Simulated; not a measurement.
# SnSe4Cu2Hg, a composed functional: a self-consistent calculation at fixed positions

Program: an electronic-structure code (development build), plane waves with its own PAW datasets. The cell is strained, with displaced atoms. It was generated, and needn't be a real material.

## Input

Lengths are in Å, energies in eV and positions fractional. Keys for the starting density, mixing and convergence are left out.

```yaml
crystal:
  lattice:
    - [-1.7e-05, 5.872432, -0.00707]
    - [5.8782, -1.7e-05, -0.001299]
    - [2.940364, 2.943132, -5.76683]
  atoms:
    - { symbol: Sn, position: [0.470946, 0.507009, 0.015796] }
    - { symbol: Se, position: [0.391181, 0.370692, 0.748261] }
    - { symbol: Se, position: [0.597351, 0.090541, 0.257343] }
    - { symbol: Se, position: [0.903068, 0.857623, 0.725546] }
    - { symbol: Se, position: [0.10694, 0.646169, 0.262261] }
    - { symbol: Cu, position: [0.749264, 0.261615, 0.510686] }
    - { symbol: Cu, position: [0.24894, 0.69521, 0.533675] }
    - { symbol: Hg, position: [0.984966, 0.052981, 0.999005] }
kpoints:
  mp_grid: { grid: [2, 2, 2], shift: [0, 0, 0] }
magnetization:
  spin_polarized: false
scf:
  occupations: { method: fermi_dirac }
hamiltonian:
  pseudopotentials: { kind: paw }
  xc: { preset: r2scan0, exx: 0.095 }
basis:
  ecutwfc: 500
```

## Result

The hybrid ran on the mesh above. Its free energy and density were then corrected to a 4×4×3 mesh, by adding the change that an r2SCAN run showed between the two meshes.

- Free energy: -55039.3387 eV per cell, -6879.9173 eV per atom (its zero depends on the PAW datasets)
- Valence electrons: 136
- k-points at the start of the run: 8
- Spin: not polarised

Electrons near each atom are the smooth valence density's integral over a sphere (radii in Å: Sn 1.40, Se 1.40, Cu 1.40, Hg 1.40). The spheres may overlap, only waves up to 11 Å⁻¹ are summed, and the values aren't ionic charges.

| Atom | Electrons |
|---|---|
| Sn 1 | 12.20 |
| Se 2 | 15.27 |
| Se 3 | 15.18 |
| Se 4 | 15.06 |
| Se 5 | 15.12 |
| Cu 6 | 18.36 |
| Cu 7 | 18.63 |
| Hg 8 | 18.76 |

Long-wave Fourier components of the smooth valence density, as its integral over the cell times exp(-iG·r), in electrons:

| h k l | d, Å | Re | Im |
|---|---|---|---|
| 0 0 1 | 5.763 | -9.81 | 3.72 |
| 1 0 1 | 5.237 | 6.30 | 0.66 |
| 0 1 1 | 5.237 | 11.3 | -10.1 |
| 0 1 0 | 5.236 | 0.06 | -1.64 |
| 1 0 0 | 5.227 | 5.91 | -1.89 |
| 1 -1 0 | 4.154 | -8.36 | 4.91 |
| 1 1 1 | 4.154 | -8.31 | -0.40 |
| 1 1 2 | 3.373 | 55.9 | -53.4 |
| 1 -1 1 | 3.372 | 51.5 | 45.3 |
| 1 -1 -1 | 3.368 | 48.3 | -36.3 |
| 1 1 0 | 3.367 | 49.1 | 48.0 |
| 1 0 2 | 3.219 | 3.16 | 2.08 |
| 0 1 2 | 3.216 | 2.38 | -7.03 |
| 0 1 -1 | 3.215 | 8.74 | -0.78 |

This state isn't known to be the ground state.
